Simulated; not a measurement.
# F6MnRb2Na, revPBE: a self-consistent calculation at fixed positions

Program: an electronic-structure code (development build), plane waves with its own PAW datasets. The cell is strained, with displaced atoms. It was generated, and needn't be a real material.

## Input

Lengths are in Å, energies in eV and positions fractional. Keys for the starting density, mixing and convergence are left out.

```yaml
crystal:
  lattice:
    - [-0.003543, 5.970925, 0.035541]
    - [5.978274, -0.003543, 0.056029]
    - [2.94635, 2.957673, -4.239974]
  atoms:
    - { symbol: F, position: [0.230475, 0.237159, 0.529535] }
    - { symbol: F, position: [0.764726, 0.761356, 0.470401] }
    - { symbol: Mn, position: [0.000451, 0.9933, 0.994009] }
    - { symbol: Rb, position: [0.751016, 0.245162, 0.501199] }
    - { symbol: Rb, position: [0.240849, 0.74512, 0.508459] }
    - { symbol: F, position: [0.222923, 0.215552, 0.99633] }
    - { symbol: F, position: [0.227262, 0.780125, 0.00077] }
    - { symbol: F, position: [0.784535, 0.788204, 0.982812] }
    - { symbol: F, position: [0.768364, 0.219743, 0.003833] }
    - { symbol: Na, position: [0.501079, 0.493628, 0.001462] }
kpoints:
  mp_grid: { grid: [4, 4, 4], shift: [0.5, 0.5, 0.0] }
magnetization:
  spin_polarized: false
scf:
  occupations: { method: fermi_dirac }
  lower_state_search: "off"
hamiltonian:
  pseudopotentials: { kind: paw }
  xc: revpbe
basis:
  ecutwfc: 420
```

## Result

- Free energy: -16802.6391 eV per cell, -1680.2639 eV per atom (its zero depends on the PAW datasets)
- Energy extrapolated to zero smearing: -16802.4522 eV per cell
- Valence electrons: 84
- k-points at the start of the run: 32
- Spin: not polarised

Electrons near each atom are the smooth valence density's integral over a sphere (radii in Å: F 0.96, Mn 1.40, Rb 1.40, Na 1.40). The spheres may overlap, only waves up to 11 Å⁻¹ are summed, and the values aren't ionic charges.

| Atom | Electrons |
|---|---|
| F 1 | 6.71 |
| F 2 | 6.70 |
| Mn 3 | 15.47 |
| Rb 4 | 7.48 |
| Rb 5 | 7.48 |
| F 6 | 6.73 |
| F 7 | 6.73 |
| F 8 | 6.75 |
| F 9 | 6.72 |
| Na 10 | 8.36 |

Long-wave Fourier components of the smooth valence density, as the integral over the cell of the density times exp(-iG·r), in electrons:

| h k l | d, Å | Re | Im |
|---|---|---|---|
| 0 1 0 | 4.947 | 11.3 | 0.16 |
| 1 0 0 | 4.927 | 10.9 | 0.02 |
| 1 0 1 | 4.872 | 9.47 | 0.65 |
| 0 1 1 | 4.860 | 10.6 | 0.81 |
| 0 0 1 | 4.285 | 20.4 | 1.39 |
| 1 -1 0 | 4.227 | 20.9 | -1.01 |
| 1 1 1 | 4.221 | 21.2 | 0.69 |
| 1 1 0 | 3.041 | 15.5 | 1.40 |
| 1 -1 1 | 3.017 | 14.9 | -0.26 |
| 1 -1 -1 | 3.002 | 14.9 | -2.15 |
| 0 2 1 | 2.989 | 15.8 | 1.79 |
| 2 0 1 | 2.985 | 15.2 | 0.35 |
| 1 1 2 | 2.975 | 14.9 | -0.15 |
| 0 1 -1 | 2.597 | 5.34 | -0.45 |

This state isn't known to be the ground state. Spin polarisation was switched off, and a magnetic state may lie much lower.
